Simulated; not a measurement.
# PtK2Cl6, a composed functional: a self-consistent calculation at fixed positions

Program: an electronic-structure code (development build), plane waves with its own PAW datasets. The cell matches entry 2105522 of the Crystallography Open Database, at 1.030 times its volume per atom.

## Input

Lengths are in Å, energies in eV and positions fractional. Keys for the starting density, mixing and convergence are left out.

```yaml
crystal:
  lattice:
    - [0.0, 4.880934, 4.880934]
    - [4.880934, 0.0, 4.880934]
    - [4.880934, 4.880934, 0.0]
  atoms:
    - { symbol: Pt, position: [0.0, 0.0, 0.0] }
    - { symbol: K, position: [0.25, 0.25, 0.25] }
    - { symbol: K, position: [0.75, 0.75, 0.75] }
    - { symbol: Cl, position: [0.7604, 0.2396, 0.2396] }
    - { symbol: Cl, position: [0.2396, 0.7604, 0.2396] }
    - { symbol: Cl, position: [0.2396, 0.7604, 0.7604] }
    - { symbol: Cl, position: [0.7604, 0.2396, 0.7604] }
    - { symbol: Cl, position: [0.2396, 0.2396, 0.7604] }
    - { symbol: Cl, position: [0.7604, 0.7604, 0.2396] }
kpoints:
  mp_grid: { grid: [2, 2, 2], shift: [0, 0, 0] }
magnetization:
  spin_polarized: false
scf:
  occupations: { method: methfessel_paxton, width: 0.0959 }
hamiltonian:
  pseudopotentials: { kind: paw }
  xc:
    exchange: hjs_pbesol
    correlation: pbesol
    exx: { coeff: 0.247, omega: 0.214 }
basis:
  ecutwfc: 420
```

## Result

The hybrid ran on the mesh above. Its free energy and density were then corrected to a 3×3×3 mesh, by adding the change that a PBEsol run showed between the two meshes.

- Free energy: -21880.7769 eV per cell, -2431.1974 eV per atom (its zero depends on the PAW datasets)
- Valence electrons: 78
- k-points at the start of the run: 3
- Spin: not polarised

Electrons near each atom are the smooth valence density's integral over a sphere (radii in Å: Pt 1.40, K 1.40, Cl 1.28). The spheres may overlap, only waves up to 11 Å⁻¹ are summed, and the values aren't ionic charges.

| Atom | Electrons |
|---|---|
| Pt 1 | 17.12 |
| K 2 | 7.79 |
| K 3 | 7.79 |
| Cl 4 | 6.23 |
| Cl 5 | 6.23 |
| Cl 6 | 6.23 |
| Cl 7 | 6.23 |
| Cl 8 | 6.23 |
| Cl 9 | 6.23 |

Long-wave Fourier components of the smooth valence density, as its integral over the cell times exp(-iG·r), in electrons:

| h k l | d, Å | Re | Im |
|---|---|---|---|
| 0 1 0 | 5.636 | 17.5 | 0.00 |
| 1 0 0 | 5.636 | 17.5 | 0.00 |
| 1 1 1 | 5.636 | 17.5 | 0.00 |
| 0 0 1 | 5.636 | 17.5 | 0.00 |
| 0 1 1 | 4.881 | 11.6 | 0.00 |
| 1 0 1 | 4.881 | 11.6 | 0.00 |
| 1 1 0 | 4.881 | 11.6 | 0.00 |
| 1 1 2 | 3.451 | 14.9 | 0.00 |
| 1 -1 0 | 3.451 | 14.9 | 0.00 |
| 1 2 1 | 3.451 | 14.9 | 0.00 |
| 2 1 1 | 3.451 | 14.9 | 0.00 |
| 0 1 -1 | 3.451 | 14.9 | 0.00 |
| 1 0 -1 | 3.451 | 14.9 | 0.00 |
| 0 1 2 | 2.943 | 10.1 | 0.00 |

This state isn't known to be the ground state.
